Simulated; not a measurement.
# B2Lu, r2SCAN: a self-consistent calculation at fixed positions

Program: an electronic-structure code (development build), plane waves with its own PAW datasets. The cell is strained, with displaced atoms. It was generated, and needn't be a real material.

## Input

Lengths are in Å, energies in eV and positions fractional. Keys for the starting density, mixing and convergence are left out.

```yaml
crystal:
  lattice:
    - [3.219719, -0.006779, 0.12006]
    - [-1.61573, 2.7926, -0.092281]
    - [0.137154, -0.042542, 3.70442]
  atoms:
    - { symbol: B, position: [0.342553, 0.656351, 0.480235] }
    - { symbol: B, position: [0.666715, 0.317829, 0.492044] }
    - { symbol: Lu, position: [0.986567, 0.98265, 0.011262] }
kpoints:
  mp_grid: { grid: [6, 6, 5], shift: [0.0, 0.0, 0.5] }
magnetization:
  spin_polarized: false
scf:
  occupations: { method: gaussian, width: 0.0477 }
  lower_state_search: "off"
hamiltonian:
  pseudopotentials: { kind: paw }
  xc: r2scan
basis:
  ecutwfc: 500
```

## Result

- Free energy: -15058.9466 eV per cell, -5019.6489 eV per atom (its zero depends on the PAW datasets)
- Energy extrapolated to zero smearing: -15058.9460 eV per cell
- Valence electrons: 31
- k-points at the start of the run: 92
- Spin: not polarised

Electrons near each atom are the smooth valence density's integral over a sphere (radii in Å: B 1.15, Lu 1.40). The spheres may overlap, only waves up to 11 Å⁻¹ are summed, and the values aren't ionic charges.

| Atom | Electrons |
|---|---|
| B 1 | 3.11 |
| B 2 | 3.10 |
| Lu 3 | 23.25 |

Long-wave Fourier components of the smooth valence density, as the integral over the cell of the density times exp(-iG·r), in electrons:

| h k l | d, Å | Re | Im |
|---|---|---|---|
| 0 0 1 | 3.696 | 15.5 | -1.71 |
| 0 1 0 | 2.789 | 15.1 | 1.69 |
| 1 -1 0 | 2.788 | 15.2 | -0.26 |
| 1 0 0 | 2.781 | 15.0 | 1.43 |
| 1 -1 1 | 2.311 | 15.2 | -1.38 |
| 1 0 1 | 2.281 | 15.0 | 0.25 |
| 0 1 -1 | 2.251 | 14.5 | 2.49 |
| 0 1 1 | 2.202 | 14.5 | 0.66 |
| 1 0 -1 | 2.168 | 14.1 | 1.98 |
| 1 -1 -1 | 2.149 | 14.0 | 0.48 |
| 0 0 2 | 1.848 | 11.9 | -1.48 |
| 1 -2 0 | 1.611 | 9.64 | -1.31 |
| 1 1 0 | 1.607 | 9.51 | 1.83 |
| 2 -1 0 | 1.607 | 9.66 | 0.53 |

This state isn't known to be the ground state.
